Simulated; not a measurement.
# SnLi2Au, a composed functional: a self-consistent calculation at fixed positions

Program: an electronic-structure code (development build), plane waves with its own PAW datasets. The cell is strained, with displaced atoms. It was generated, and needn't be a real material.

## Input

Lengths are in Å, energies in eV and positions fractional. Keys for the starting density, mixing and convergence are left out.

```yaml
crystal:
  lattice:
    - [-0.021087, 3.162489, 3.156663]
    - [3.116406, 0.0053, 3.130277]
    - [3.164388, 3.184085, -0.042683]
  atoms:
    - { symbol: Sn, position: [0.014612, 0.013966, 0.994374] }
    - { symbol: Li, position: [0.514633, 0.490085, 0.499968] }
    - { symbol: Li, position: [0.263966, 0.252033, 0.261642] }
    - { symbol: Au, position: [0.738031, 0.736683, 0.746743] }
kpoints:
  mp_grid: { grid: [5, 5, 5], shift: [0.0, 0.0, 0.0] }
magnetization:
  spin_polarized: false
scf:
  occupations: { method: tetrahedron }
  lower_state_search: "off"
hamiltonian:
  pseudopotentials: { kind: paw }
  xc: { exchange: b88, correlation: pbe }
basis:
  ecutwfc: 420
```

## Result

- Free energy: -19646.7387 eV per cell, -4911.6847 eV per atom (its zero depends on the PAW datasets)
- Valence electrons: 39
- k-points at the start of the run: 63
- Spin: not polarised

Electrons near each atom are the smooth valence density's integral over a sphere (radii in Å: Sn 1.40, Li 1.40, Au 1.40). The spheres may overlap, only waves up to 11 Å⁻¹ are summed, and the values aren't ionic charges.

| Atom | Electrons |
|---|---|
| Sn 1 | 12.47 |
| Li 2 | 2.89 |
| Li 3 | 2.87 |
| Au 4 | 18.03 |

Long-wave Fourier components of the smooth valence density, as the integral over the cell of the density times exp(-iG·r), in electrons:

| h k l | d, Å | Re | Im |
|---|---|---|---|
| 0 0 1 | 3.695 | 7.02 | 12.0 |
| 1 0 0 | 3.661 | 6.17 | 10.8 |
| 1 1 1 | 3.628 | 10.1 | -12.6 |
| 0 1 0 | 3.620 | 6.16 | 10.5 |
| 1 0 1 | 3.171 | -3.64 | -1.53 |
| 1 1 0 | 3.164 | -3.67 | -3.33 |
| 0 1 1 | 3.150 | -3.62 | -1.43 |
| 1 0 -1 | 2.257 | 17.5 | -0.47 |
| 0 1 -1 | 2.245 | 17.4 | -0.01 |
| 1 1 2 | 2.244 | 17.3 | 0.57 |
| 2 1 1 | 2.234 | 16.9 | 0.10 |
| 1 -1 0 | 2.225 | 17.3 | -0.46 |
| 1 2 1 | 2.208 | 16.7 | 0.53 |
| 1 1 -1 | 1.923 | 2.40 | 3.99 |

This state isn't known to be the ground state.
